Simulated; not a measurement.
# Ba3As4Li4, PBE: a self-consistent calculation at fixed positions

Program: an electronic-structure code (development build), plane waves with its own PAW datasets. The cell is disordered. It was generated, and needn't be a real material.

## Input

Lengths are in Å, energies in eV and positions fractional. Keys for the starting density, mixing and convergence are left out.

```yaml
crystal:
  lattice:
    - [6.1816, 1.421062, 0.675949]
    - [-0.287496, 7.473243, 1.217888]
    - [0.340928, 0.154843, 6.245528]
  atoms:
    - { symbol: Ba, position: [0.048849, 0.237458, 0.93184] }
    - { symbol: Ba, position: [0.462129, 0.336421, 0.234397] }
    - { symbol: Ba, position: [0.658251, 0.62859, 0.683023] }
    - { symbol: As, position: [0.173403, 0.568293, 0.579877] }
    - { symbol: As, position: [0.541812, 0.230344, 0.730709] }
    - { symbol: As, position: [0.838464, 0.557439, 0.200045] }
    - { symbol: As, position: [0.809486, 0.979135, 0.318236] }
    - { symbol: Li, position: [0.765232, 0.933238, 0.924448] }
    - { symbol: Li, position: [0.14869, 0.740441, 0.17934] }
    - { symbol: Li, position: [0.397275, 0.918351, 0.334603] }
    - { symbol: Li, position: [0.17782, 0.857904, 0.747541] }
kpoints:
  mp_grid: { grid: [3, 3, 3], shift: [0.0, 0.5, 0.0] }
magnetization:
  spin_polarized: false
scf:
  occupations: { method: fermi_dirac }
  lower_state_search: "off"
hamiltonian:
  pseudopotentials: { kind: paw }
  xc: pbe
basis:
  ecutwfc: 420
```

## Result

- Free energy: -38095.6065 eV per cell, -3463.2370 eV per atom (its zero depends on the PAW datasets)
- Energy extrapolated to zero smearing: -38095.4993 eV per cell
- Valence electrons: 102
- k-points at the start of the run: 14
- Spin: not polarised

Electrons near each atom are the smooth valence density's integral over a sphere (radii in Å: Ba 1.40, As 1.40, Li 1.40). The spheres may overlap, only waves up to 11 Å⁻¹ are summed, and the values aren't ionic charges.

| Atom | Electrons |
|---|---|
| Ba 1 | 7.45 |
| Ba 2 | 7.45 |
| Ba 3 | 7.43 |
| As 4 | 13.96 |
| As 5 | 13.93 |
| As 6 | 13.94 |
| As 7 | 13.90 |
| Li 8 | 2.65 |
| Li 9 | 2.75 |
| Li 10 | 2.48 |
| Li 11 | 2.57 |

Long-wave Fourier components of the smooth valence density, as its integral over the cell times exp(-iG·r), in electrons:

| h k l | d, Å | Re | Im |
|---|---|---|---|
| 0 1 0 | 7.334 | -13.2 | -3.34 |
| 1 0 0 | 6.195 | 1.96 | 14.8 |
| 0 0 1 | 6.097 | -8.52 | -3.62 |
| 1 1 0 | 5.204 | -4.64 | 25.3 |
| 0 1 1 | 5.093 | 13.7 | -13.6 |
| 1 0 1 | 4.665 | 20.2 | -7.25 |
| 1 1 1 | 4.478 | -6.18 | -13.0 |
| 1 -1 0 | 4.370 | -3.05 | -6.60 |
| 0 1 -1 | 4.367 | -6.24 | -4.82 |
| 1 0 -1 | 4.084 | -12.0 | 18.7 |
| 0 2 0 | 3.667 | 8.82 | -12.4 |
| 1 1 -1 | 3.586 | 0.13 | -21.7 |
| 1 -1 1 | 3.554 | 7.71 | -14.3 |
| 1 -1 -1 | 3.550 | 5.29 | -0.36 |

This state isn't known to be the ground state.
